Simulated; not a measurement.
# C2B4Tb2Ni4, PBE: a self-consistent calculation at fixed positions

Program: an electronic-structure code (development build), plane waves with its own PAW datasets. The cell is a slab in vacuum. It was generated, and needn't be a real material.

## Input

Lengths are in Å, energies in eV and positions fractional. Keys for the starting density, mixing and convergence are left out.

```yaml
crystal:
  lattice:
    - [5.941022, 0.0, 0.0]
    - [-0.198057, -5.173629, 0.0]
    - [0.0, 0.0, 12.718859]
  atoms:
    - { symbol: C, position: [0.072667, 0.746065, 0.092806] }
    - { symbol: C, position: [0.270163, 0.184513, 0.258246] }
    - { symbol: B, position: [0.859926, 0.754651, 0.137366] }
    - { symbol: B, position: [0.051947, 0.213706, 0.315679] }
    - { symbol: B, position: [0.309679, 0.748425, 0.032837] }
    - { symbol: B, position: [0.495878, 0.226157, 0.218548] }
    - { symbol: Tb, position: [0.104643, 0.251105, 0.082517] }
    - { symbol: Tb, position: [0.274425, 0.723968, 0.26901] }
    - { symbol: Ni, position: [0.577766, 0.995223, 0.079699] }
    - { symbol: Ni, position: [0.778869, 0.465262, 0.277896] }
    - { symbol: Ni, position: [0.578906, 0.47919, 0.086355] }
    - { symbol: Ni, position: [0.766836, 0.969421, 0.27776] }
kpoints:
  mp_grid: { grid: [3, 4, 1], shift: [0.5, 0.0, 0.0] }
magnetization:
  spin_polarized: false
scf:
  occupations: { method: fermi_dirac }
  lower_state_search: "off"
hamiltonian:
  pseudopotentials: { kind: paw }
  xc: pbe
basis:
  ecutwfc: 420
```

## Result

- Free energy: -44359.4647 eV per cell, -3696.6221 eV per atom (its zero depends on the PAW datasets)
- Energy extrapolated to zero smearing: -44358.5610 eV per cell
- Valence electrons: 130
- k-points at the start of the run: 7
- Spin: not polarised

Electrons near each atom are the smooth valence density's integral over a sphere (radii in Å: C 1.06, B 1.15, Tb 1.40, Ni 1.38). The spheres may overlap, only waves up to 11 Å⁻¹ are summed, and the values aren't ionic charges.

| Atom | Electrons |
|---|---|
| C 1 | 4.16 |
| C 2 | 4.24 |
| B 3 | 3.33 |
| B 4 | 2.98 |
| B 5 | 2.80 |
| B 6 | 3.27 |
| Tb 7 | 16.84 |
| Tb 8 | 16.88 |
| Ni 9 | 17.61 |
| Ni 10 | 17.53 |
| Ni 11 | 17.56 |
| Ni 12 | 17.58 |

Long-wave Fourier components of the smooth valence density, as its integral over the cell times exp(-iG·r), in electrons:

| h k l | d, Å | Re | Im |
|---|---|---|---|
| 0 0 1 | 12.719 | 45.4 | -93.9 |
| 0 0 2 | 6.359 | -26.7 | -33.5 |
| 1 0 0 | 5.937 | -11.0 | 16.4 |
| 1 0 1 | 5.380 | 1.71 | 3.21 |
| 1 0 -1 | 5.380 | -28.8 | -4.51 |
| 0 1 0 | 5.174 | -0.22 | -1.89 |
| 0 1 1 | 4.792 | 3.12 | -8.22 |
| 0 1 -1 | 4.792 | -2.39 | -9.83 |
| 1 0 2 | 4.340 | -10.8 | 2.40 |
| 1 0 -2 | 4.340 | -6.96 | -24.4 |
| 0 0 3 | 4.240 | 21.3 | -4.82 |
| 0 1 2 | 4.013 | -8.70 | -11.9 |
| 0 1 -2 | 4.013 | 11.5 | -12.8 |
| 1 -1 0 | 3.976 | -5.33 | 9.37 |

This state isn't known to be the ground state.
